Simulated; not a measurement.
# NaSb, r2SCAN: a self-consistent calculation at fixed positions

Program: an electronic-structure code (development build), plane waves with its own PAW datasets. The cell is a known structure type with other elements put in, then strained and with its atoms displaced. It was generated, and needn't be a real material.

## Input

Lengths are in Å, energies in eV and positions fractional. Keys for the starting density, mixing and convergence are left out.

```yaml
crystal:
  lattice:
    - [0.026077, 2.940841, 3.053788]
    - [3.064402, -0.023381, 3.103246]
    - [3.099327, 3.025224, -0.058306]
  atoms:
    - { symbol: Na, position: [0.009047, 0.994275, 0.985908] }
    - { symbol: Sb, position: [0.485543, 0.503325, 0.52675] }
kpoints:
  mp_grid: { grid: [5, 5, 5], shift: [0.5, 0.5, 0.5] }
magnetization:
  spin_polarized: false
scf:
  occupations: { method: fermi_dirac, width: 0.0152 }
  lower_state_search: "off"
hamiltonian:
  pseudopotentials: { kind: paw }
  xc: r2scan
basis:
  ecutwfc: 500
```

## Result

- Free energy: -7987.2901 eV per cell, -3993.6450 eV per atom (its zero depends on the PAW datasets)
- Energy extrapolated to zero smearing: -7987.2893 eV per cell
- Valence electrons: 24
- k-points at the start of the run: 63
- Spin: not polarised

Electrons near each atom are the smooth valence density's integral over a sphere (radii in Å: Na 1.40, Sb 1.40). The spheres may overlap, only waves up to 11 Å⁻¹ are summed, and the values aren't ionic charges.

| Atom | Electrons |
|---|---|
| Na 1 | 8.37 |
| Sb 2 | 12.97 |

Long-wave Fourier components of the smooth valence density, as its integral over the cell times exp(-iG·r), in electrons:

| h k l | d, Å | Re | Im |
|---|---|---|---|
| 0 0 1 | 3.598 | -2.89 | 2.32 |
| 0 1 0 | 3.542 | -2.94 | 0.46 |
| 1 1 1 | 3.507 | -2.91 | 1.46 |
| 1 0 0 | 3.466 | -2.83 | -1.30 |
| 1 1 0 | 3.106 | 15.8 | 0.49 |
| 0 1 1 | 3.068 | 15.5 | -0.86 |
| 1 0 1 | 2.993 | 15.4 | -0.47 |
| 0 1 -1 | 2.194 | 12.1 | 0.65 |
| 1 0 -1 | 2.186 | 11.9 | 0.84 |
| 1 2 1 | 2.180 | 12.1 | -0.18 |
| 1 1 2 | 2.164 | 11.8 | -0.81 |
| 1 -1 0 | 2.121 | 11.8 | 0.18 |
| 2 1 1 | 2.118 | 11.8 | 0.01 |
| 1 1 -1 | 1.888 | -0.20 | -1.85 |

This state isn't known to be the ground state.
